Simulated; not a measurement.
# Pt8Eu4, PBE: a self-consistent calculation at fixed positions

Program: an electronic-structure code (development build), plane waves with its own PAW datasets. The cell matches entry 1524328 of the Crystallography Open Database, at 0.991 times its volume per atom.

## Input

Lengths are in Å, energies in eV and positions fractional. Keys for the starting density, mixing and convergence are left out.

```yaml
crystal:
  lattice:
    - [0.0, 3.8095155, 3.8095155]
    - [7.61903099, 0.0, 7.61903099]
    - [3.8095155, 3.8095155, 0.0]
  atoms:
    - { symbol: Pt, position: [0.625, 0.3125, 0.625] }
    - { symbol: Pt, position: [0.625, 0.8125, 0.625] }
    - { symbol: Pt, position: [0.125, 0.3125, 0.625] }
    - { symbol: Pt, position: [0.125, 0.8125, 0.625] }
    - { symbol: Pt, position: [0.625, 0.3125, 0.125] }
    - { symbol: Pt, position: [0.625, 0.8125, 0.125] }
    - { symbol: Pt, position: [0.625, 0.0625, 0.625] }
    - { symbol: Pt, position: [0.625, 0.5625, 0.625] }
    - { symbol: Eu, position: [0.0, 0.0, 0.0], spin: 7.0 }
    - { symbol: Eu, position: [0.0, 0.5, 0.0], spin: 7.0 }
    - { symbol: Eu, position: [0.25, 0.125, 0.25], spin: 7.0 }
    - { symbol: Eu, position: [0.25, 0.625, 0.25], spin: 7.0 }
kpoints:
  mp_grid: { grid: [4, 2, 4], shift: [0.0, 0.0, 0.0] }
magnetization:
  spin_polarized: true
scf:
  occupations: { method: fermi_dirac }
hamiltonian:
  pseudopotentials: { kind: paw }
  xc: pbe
basis:
  ecutwfc: 420
```

## Result

- Free energy: -135261.8525 eV per cell, -11271.8210 eV per atom (its zero depends on the PAW datasets)
- Energy extrapolated to zero smearing: -135261.6043 eV per cell
- Valence electrons: 212
- k-points at the start of the run: 8
- Spin: collinear

Electrons near each atom are the smooth valence density's integral over a sphere (radii in Å: Pt 1.40, Eu 1.40). The spheres may overlap, only waves up to 11 Å⁻¹ are summed, and the values aren't ionic charges. The spin moments are the program's own, from other spheres that don't overlap.

| Atom | Electrons | Spin moment, μB |
|---|---|---|
| Pt 1 | 17.18 | -0.04 |
| Pt 2 | 17.18 | -0.04 |
| Pt 3 | 17.18 | -0.04 |
| Pt 4 | 17.18 | -0.04 |
| Pt 5 | 17.18 | -0.04 |
| Pt 6 | 17.18 | -0.04 |
| Pt 7 | 17.18 | -0.04 |
| Pt 8 | 17.18 | -0.04 |
| Eu 9 | 14.92 | 6.66 |
| Eu 10 | 14.92 | 6.66 |
| Eu 11 | 14.92 | 6.66 |
| Eu 12 | 14.92 | 6.66 |

Long-wave Fourier components of the smooth valence density, as its integral over the cell times exp(-iG·r), in electrons:

| h k l | d, Å | Re | Im |
|---|---|---|---|
| 1 2 1 | 4.399 | -14.6 | -14.6 |
| 0 0 1 | 4.399 | -14.6 | 14.6 |
| 1 0 0 | 4.399 | -14.6 | 14.6 |
| 0 2 0 | 4.399 | -14.6 | 14.6 |
| 1 0 -1 | 2.694 | 34.7 | 0.00 |
| 1 2 2 | 2.694 | 34.7 | 0.00 |
| 2 2 1 | 2.694 | 34.7 | 0.00 |
| 1 4 1 | 2.694 | 34.7 | 0.00 |
| 1 -2 0 | 2.694 | 34.7 | 0.00 |
| 0 2 -1 | 2.694 | 34.7 | 0.00 |
| 0 2 2 | 2.297 | 37.1 | 37.1 |
| 2 2 2 | 2.297 | 37.1 | -37.1 |
| 2 2 0 | 2.297 | 37.1 | 37.1 |
| 1 4 2 | 2.297 | 37.1 | -37.1 |

This state isn't known to be the ground state.
